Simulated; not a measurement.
# CrS2Li, r2SCAN: a self-consistent calculation at fixed positions

Program: an electronic-structure code (development build), plane waves with its own PAW datasets. The cell is disordered. It was generated, and needn't be a real material.

## Input

Lengths are in Å, energies in eV and positions fractional. Keys for the starting density, mixing and convergence are left out.

```yaml
crystal:
  lattice:
    - [4.776616, 0.15615, 0.391857]
    - [0.303328, 3.631199, 0.205301]
    - [-0.048886, 0.796103, 3.636231]
  atoms:
    - { symbol: Cr, position: [0.071762, 0.519935, 0.570369] }
    - { symbol: S, position: [0.379496, 0.73507, 0.98979] }
    - { symbol: S, position: [0.979559, 0.110284, 0.147531] }
    - { symbol: Li, position: [0.590093, 0.254929, 0.537358] }
kpoints:
  mp_grid: { grid: [4, 5, 5], shift: [0.0, 0.0, 0.0] }
magnetization:
  spin_polarized: false
scf:
  occupations: { method: fermi_dirac }
  lower_state_search: "off"
hamiltonian:
  pseudopotentials: { kind: paw }
  xc: r2scan
basis:
  ecutwfc: 500
```

## Result

- Free energy: -5399.5539 eV per cell, -1349.8885 eV per atom (its zero depends on the PAW datasets)
- Energy extrapolated to zero smearing: -5399.4799 eV per cell
- Valence electrons: 29
- k-points at the start of the run: 51
- Spin: not polarised

Electrons near each atom are the smooth valence density's integral over a sphere (radii in Å: Cr 1.40, S 1.32, Li 1.40). The spheres may overlap, only waves up to 11 Å⁻¹ are summed, and the values aren't ionic charges.

| Atom | Electrons |
|---|---|
| Cr 1 | 13.36 |
| S 2 | 5.35 |
| S 3 | 5.52 |
| Li 4 | 2.96 |

Long-wave Fourier components of the smooth valence density, as the integral over the cell of the density times exp(-iG·r), in electrons:

| h k l | d, Å | Re | Im |
|---|---|---|---|
| 1 0 0 | 4.756 | 9.64 | -6.22 |
| 0 0 1 | 3.584 | -6.00 | 2.42 |
| 0 1 0 | 3.498 | -8.09 | 0.41 |
| 1 1 0 | 2.970 | -2.70 | 3.55 |
| 1 0 1 | 2.925 | -4.48 | 2.24 |
| 0 1 1 | 2.911 | 7.72 | -3.17 |
| 1 0 -1 | 2.804 | -8.00 | 0.11 |
| 1 -1 0 | 2.688 | -9.00 | 4.62 |
| 1 1 1 | 2.630 | 4.89 | -11.6 |
| 2 0 0 | 2.378 | 7.13 | -5.61 |
| 1 -1 -1 | 2.358 | 7.10 | 5.30 |
| 0 1 -1 | 2.230 | 7.83 | 5.30 |
| 2 1 0 | 2.070 | -4.94 | 4.80 |
| 1 1 -1 | 2.050 | 7.48 | -2.63 |

This state isn't known to be the ground state. Spin polarisation was switched off, and a magnetic state may lie much lower.
